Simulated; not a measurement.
# Al2H8Na2, PBE: a self-consistent calculation at fixed positions

Program: an electronic-structure code (development build), plane waves with its own PAW datasets. The cell is strained, with displaced atoms. It was generated, and needn't be a real material.

## Input

Lengths are in Å, energies in eV and positions fractional. Keys for the starting density, mixing and convergence are left out.

```yaml
crystal:
  lattice:
    - [0.055002, 4.794031, -0.054246]
    - [4.894622, 0.055002, 0.007679]
    - [2.466294, 2.484687, -5.565188]
  atoms:
    - { symbol: Al, position: [0.86965, 0.629496, 0.754291] }
    - { symbol: Al, position: [0.123589, 0.371224, 0.253203] }
    - { symbol: H, position: [0.659974, 0.314541, 0.911089] }
    - { symbol: H, position: [0.812807, 0.431376, 0.412364] }
    - { symbol: H, position: [0.93249, 0.779418, 0.913485] }
    - { symbol: H, position: [0.283141, 0.157721, 0.409294] }
    - { symbol: H, position: [0.347022, 0.688871, 0.087071] }
    - { symbol: H, position: [0.191495, 0.56182, 0.592133] }
    - { symbol: H, position: [0.067522, 0.223058, 0.082206] }
    - { symbol: H, position: [0.721255, 0.856346, 0.585841] }
    - { symbol: Na, position: [0.376232, 0.118685, 0.756056] }
    - { symbol: Na, position: [0.629541, 0.872996, 0.253518] }
kpoints:
  mp_grid: { grid: [4, 4, 3], shift: [0.0, 0.0, 0.0] }
magnetization:
  spin_polarized: false
scf:
  occupations: { method: fermi_dirac }
  lower_state_search: "off"
hamiltonian:
  pseudopotentials: { kind: paw }
  xc: pbe
basis:
  ecutwfc: 420
```

## Result

- Free energy: -4176.2878 eV per cell, -348.0240 eV per atom (its zero depends on the PAW datasets)
- Energy extrapolated to zero smearing: -4176.2878 eV per cell
- Valence electrons: 32
- k-points at the start of the run: 26
- Spin: not polarised

Electrons near each atom are the smooth valence density's integral over a sphere (radii in Å: Al 1.40, H 0.66, Na 1.40). The spheres may overlap, only waves up to 11 Å⁻¹ are summed, and the values aren't ionic charges.

| Atom | Electrons |
|---|---|
| Al 1 | 2.58 |
| Al 2 | 2.60 |
| H 3 | 0.72 |
| H 4 | 0.73 |
| H 5 | 0.71 |
| H 6 | 0.72 |
| H 7 | 0.71 |
| H 8 | 0.71 |
| H 9 | 0.70 |
| H 10 | 0.71 |
| Na 11 | 8.25 |
| Na 12 | 8.24 |

Long-wave Fourier components of the smooth valence density, as the integral over the cell of the density times exp(-iG·r), in electrons:

| h k l | d, Å | Re | Im |
|---|---|---|---|
| 0 0 1 | 5.541 | 0.17 | 0.03 |
| 0 1 0 | 4.482 | 7.92 | 0.21 |
| 0 1 1 | 4.471 | 7.61 | 0.05 |
| 1 0 1 | 4.435 | 7.82 | -0.47 |
| 1 0 0 | 4.363 | -7.67 | 0.23 |
| 1 1 1 | 3.463 | 0.24 | -0.07 |
| 1 -1 0 | 3.386 | -0.03 | 0.09 |
| 1 0 2 | 2.958 | 7.49 | -0.63 |
| 1 1 2 | 2.955 | 14.4 | -0.79 |
| 0 1 -1 | 2.953 | -7.28 | -0.44 |
| 0 1 2 | 2.943 | -7.39 | 0.24 |
| 1 1 0 | 2.919 | -14.2 | -0.09 |
| 1 -1 1 | 2.913 | 14.1 | -1.04 |
| 1 0 -1 | 2.895 | -7.58 | -0.14 |

This state isn't known to be the ground state.
